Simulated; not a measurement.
# As3CaZn, PBE0: a self-consistent calculation at fixed positions

Program: an electronic-structure code (development build), plane waves with its own PAW datasets. The cell is a known structure type with other elements put in, then strained and with its atoms displaced. It was generated, and needn't be a real material.

## Input

Lengths are in Å, energies in eV and positions fractional. Keys for the starting density, mixing and convergence are left out.

```yaml
crystal:
  lattice:
    - [4.224335, 0.01288, -0.045026]
    - [0.01288, 4.226277, 0.094173]
    - [-0.045026, 0.094173, 4.253113]
  atoms:
    - { symbol: As, position: [0.501441, 0.995915, 0.008888] }
    - { symbol: As, position: [0.005055, 0.493664, 0.996524] }
    - { symbol: As, position: [0.998914, 0.994468, 0.487936] }
    - { symbol: Ca, position: [0.500582, 0.495647, 0.502542] }
    - { symbol: Zn, position: [0.003122, 0.990031, 0.994417] }
kpoints:
  mp_grid: { grid: [3, 3, 3], shift: [0, 0, 0] }
magnetization:
  spin_polarized: false
scf:
  occupations: { method: methfessel_paxton, width: 0.0152 }
hamiltonian:
  pseudopotentials: { kind: paw }
  xc: pbe0
basis:
  ecutwfc: 420
```

## Result

The hybrid ran on the mesh above. Its free energy and density were then corrected to a 4×4×4 mesh, by adding the change that a PBE run showed between the two meshes.

- Free energy: -19702.3629 eV per cell, -3940.4726 eV per atom (its zero depends on the PAW datasets)
- Valence electrons: 67
- k-points at the start of the run: 14
- Spin: not polarised

Electrons near each atom are the smooth valence density's integral over a sphere (radii in Å: As 1.40, Ca 1.40, Zn 1.40). The spheres may overlap, only waves up to 11 Å⁻¹ are summed, and the values aren't ionic charges.

| Atom | Electrons |
|---|---|
| As 1 | 14.64 |
| As 2 | 14.63 |
| As 3 | 14.62 |
| Ca 4 | 8.65 |
| Zn 5 | 13.45 |

Long-wave Fourier components of the smooth valence density, as its integral over the cell times exp(-iG·r), in electrons:

| h k l | d, Å | Re | Im |
|---|---|---|---|
| 0 0 1 | 4.249 | 14.7 | -0.87 |
| 1 0 0 | 4.224 | 14.7 | -0.36 |
| 0 1 0 | 4.223 | 14.7 | 0.66 |
| 0 1 1 | 3.064 | 4.05 | -1.16 |
| 1 0 -1 | 3.028 | 3.97 | -0.71 |
| 1 1 0 | 2.997 | 3.91 | 0.66 |
| 1 -1 0 | 2.976 | 3.90 | -0.08 |
| 1 0 1 | 2.964 | 3.90 | -0.25 |
| 0 1 -1 | 2.931 | 3.75 | 1.50 |
| 1 -1 -1 | 2.493 | -23.4 | 0.73 |
| 1 1 1 | 2.468 | -23.2 | -0.39 |
| 1 1 -1 | 2.430 | -22.9 | -0.33 |
| 1 -1 1 | 2.386 | -22.5 | 0.64 |
| 0 0 2 | 2.125 | 33.2 | 0.97 |

This state isn't known to be the ground state.
